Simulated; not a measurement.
# Pt3Pb, r2SCAN: a self-consistent calculation at fixed positions

Program: an electronic-structure code (development build), plane waves with its own PAW datasets. The cell is a known structure type with other elements put in, at an estimated volume. It was generated, and needn't be a real material.

## Input

Lengths are in Å, energies in eV and positions fractional. Keys for the starting density, mixing and convergence are left out.

```yaml
crystal:
  lattice:
    - [4.272547, 0.0, 0.0]
    - [0.0, 4.272547, 0.0]
    - [0.0, 0.0, 4.272547]
  atoms:
    - { symbol: Pt, position: [0.0, 0.5, 0.5] }
    - { symbol: Pt, position: [0.5, 0.0, 0.5] }
    - { symbol: Pt, position: [0.5, 0.5, 0.0] }
    - { symbol: Pb, position: [0.0, 0.0, 0.0] }
kpoints:
  mp_grid: { grid: [4, 4, 4], shift: [0.0, 0.0, 0.0] }
magnetization:
  spin_polarized: false
scf:
  occupations: { method: cold, width: 0.0167 }
  lower_state_search: "off"
hamiltonian:
  pseudopotentials: { kind: paw }
  xc: r2scan
basis:
  ecutwfc: 500
```

## Result

- Free energy: -49531.1312 eV per cell, -12382.7828 eV per atom (its zero depends on the PAW datasets)
- Energy extrapolated to zero smearing: -49531.1309 eV per cell
- Valence electrons: 68
- k-points at the start of the run: 10
- Spin: not polarised

Electrons near each atom are the smooth valence density's integral over a sphere (radii in Å: Pt 1.40, Pb 1.40). The spheres may overlap, only waves up to 11 Å⁻¹ are summed, and the values aren't ionic charges.

| Atom | Electrons |
|---|---|
| Pt 1 | 16.80 |
| Pt 2 | 16.80 |
| Pt 3 | 16.80 |
| Pb 4 | 11.97 |

Long-wave Fourier components of the smooth valence density, as its integral over the cell times exp(-iG·r), in electrons:

| h k l | d, Å | Re | Im |
|---|---|---|---|
| 0 0 1 | 4.272 | -4.00 | 0.00 |
| 0 1 0 | 4.272 | -4.00 | 0.00 |
| 1 0 0 | 4.272 | -4.00 | 0.00 |
| 0 1 1 | 3.021 | -3.45 | 0.00 |
| 0 1 -1 | 3.021 | -3.45 | 0.00 |
| 1 0 1 | 3.021 | -3.45 | 0.00 |
| 1 0 -1 | 3.021 | -3.45 | 0.00 |
| 1 1 0 | 3.021 | -3.45 | 0.00 |
| 1 -1 0 | 3.021 | -3.45 | 0.00 |
| 1 1 1 | 2.467 | 32.2 | 0.00 |
| 1 1 -1 | 2.467 | 32.2 | 0.00 |
| 1 -1 1 | 2.467 | 32.2 | 0.00 |
| 1 -1 -1 | 2.467 | 32.2 | 0.00 |
| 0 0 2 | 2.136 | 26.2 | 0.00 |

This state isn't known to be the ground state.
